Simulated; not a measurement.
# RbLaO2, a composed functional: a self-consistent calculation at fixed positions

Program: an electronic-structure code (development build), plane waves with its own PAW datasets. The cell is a known structure type with other elements put in, then strained and with its atoms displaced. It was generated, and needn't be a real material.

## Input

Lengths are in Å, energies in eV and positions fractional. Keys for the starting density, mixing and convergence are left out.

```yaml
crystal:
  lattice:
    - [3.959604, 0.053465, 0.009134]
    - [-1.933499, 3.245809, 0.010227]
    - [-1.948971, 1.092909, 6.680548]
  atoms:
    - { symbol: Rb, position: [0.995341, 0.017034, 0.003528] }
    - { symbol: La, position: [0.475784, 0.48321, 0.464999] }
    - { symbol: O, position: [0.247231, 0.738017, 0.726087] }
    - { symbol: O, position: [0.693779, 0.239869, 0.253835] }
kpoints:
  mp_grid: { grid: [5, 6, 3], shift: [0.0, 0.5, 0.5] }
magnetization:
  spin_polarized: false
scf:
  occupations: { method: fermi_dirac }
  lower_state_search: "off"
hamiltonian:
  pseudopotentials: { kind: paw }
  xc: { exchange: { rpbe: 0.78, pbe: 0.22 }, correlation: pbesol }
basis:
  ecutwfc: 420
```

## Result

- Free energy: -10692.2778 eV per cell, -2673.0695 eV per atom (its zero depends on the PAW datasets)
- Energy extrapolated to zero smearing: -10692.2778 eV per cell
- Valence electrons: 32
- k-points at the start of the run: 45
- Spin: not polarised

Electrons near each atom are the smooth valence density's integral over a sphere (radii in Å: Rb 1.40, La 1.40, O 0.95). The spheres may overlap, only waves up to 11 Å⁻¹ are summed, and the values aren't ionic charges.

| Atom | Electrons |
|---|---|
| Rb 1 | 7.53 |
| La 2 | 8.10 |
| O 3 | 5.49 |
| O 4 | 5.58 |

Long-wave Fourier components of the smooth valence density, as the integral over the cell of the density times exp(-iG·r), in electrons:

| h k l | d, Å | Re | Im |
|---|---|---|---|
| 0 0 1 | 6.680 | -1.89 | -2.01 |
| 1 0 0 | 3.385 | -1.56 | -0.88 |
| 0 0 2 | 3.340 | -0.52 | 0.59 |
| 1 -1 -1 | 3.301 | 2.64 | 1.66 |
| 1 0 -1 | 3.236 | -0.14 | -1.20 |
| 0 1 0 | 3.224 | 0.07 | -0.98 |
| 1 -1 0 | 3.173 | -0.47 | -0.29 |
| 0 1 1 | 3.118 | -0.84 | -0.43 |
| 1 0 1 | 2.841 | 15.9 | 3.58 |
| 1 -1 -2 | 2.784 | 15.2 | -0.74 |
| 0 1 -1 | 2.728 | 15.6 | -0.66 |
| 1 0 -2 | 2.595 | 3.18 | 1.29 |
| 1 -1 1 | 2.568 | -0.25 | -0.53 |
| 0 1 2 | 2.545 | 2.13 | -1.74 |

This state isn't known to be the ground state.
